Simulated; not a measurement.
# Au5Eu, PBE: a self-consistent calculation at fixed positions

Program: an electronic-structure code (development build), plane waves with its own PAW datasets. The cell is disordered. It was generated, and needn't be a real material.

## Input

Lengths are in Å, energies in eV and positions fractional. Keys for the starting density, mixing and convergence are left out.

```yaml
crystal:
  lattice:
    - [4.280825, -1.181231, 0.331479]
    - [0.760012, 5.915247, -0.414592]
    - [-1.082117, -1.550347, 5.076301]
  atoms:
    - { symbol: Au, position: [0.016489, 0.183971, 0.587516] }
    - { symbol: Au, position: [0.756915, 0.161863, 0.00704] }
    - { symbol: Eu, position: [0.604688, 0.542152, 0.778858] }
    - { symbol: Au, position: [0.455732, 0.002023, 0.328496] }
    - { symbol: Au, position: [0.190814, 0.901549, 0.827407] }
    - { symbol: Au, position: [0.84154, 0.707677, 0.354395] }
kpoints:
  mp_grid: { grid: [4, 4, 4], shift: [0.0, 0.5, 0.0] }
magnetization:
  spin_polarized: false
scf:
  occupations: { method: fermi_dirac }
  lower_state_search: "off"
hamiltonian:
  pseudopotentials: { kind: paw }
  xc: pbe
basis:
  ecutwfc: 420
```

## Result

- Free energy: -74506.7482 eV per cell, -12417.7914 eV per atom (its zero depends on the PAW datasets)
- Energy extrapolated to zero smearing: -74506.2819 eV per cell
- Valence electrons: 112
- k-points at the start of the run: 32
- Spin: not polarised

Electrons near each atom are the smooth valence density's integral over a sphere (radii in Å: Au 1.40, Eu 1.40). The spheres may overlap, only waves up to 11 Å⁻¹ are summed, and the values aren't ionic charges.

| Atom | Electrons |
|---|---|
| Au 1 | 18.09 |
| Au 2 | 17.94 |
| Eu 3 | 14.75 |
| Au 4 | 18.01 |
| Au 5 | 18.01 |
| Au 6 | 17.93 |

Long-wave Fourier components of the smooth valence density, as the integral over the cell of the density times exp(-iG·r), in electrons:

| h k l | d, Å | Re | Im |
|---|---|---|---|
| 0 1 0 | 5.459 | 26.9 | -0.19 |
| 0 0 1 | 4.994 | -4.99 | 8.16 |
| 0 1 -1 | 4.692 | -5.53 | 3.35 |
| 1 0 0 | 4.379 | 4.86 | 15.5 |
| 1 -1 0 | 3.753 | -1.51 | -12.2 |
| 1 0 -1 | 3.488 | -19.4 | -3.38 |
| 1 -1 1 | 3.281 | -16.2 | 13.0 |
| 1 1 0 | 3.156 | 7.13 | -19.8 |
| 0 1 1 | 3.133 | 7.05 | -10.7 |
| 1 1 -1 | 3.128 | 5.79 | -25.3 |
| 1 0 1 | 3.127 | 2.72 | 11.9 |
| 0 2 -1 | 2.913 | 11.1 | -0.28 |
| 1 -1 -1 | 2.781 | -11.7 | -13.4 |
| 0 2 0 | 2.730 | 0.42 | -17.4 |

This state isn't known to be the ground state. Spin polarisation was switched off, and a magnetic state may lie much lower.
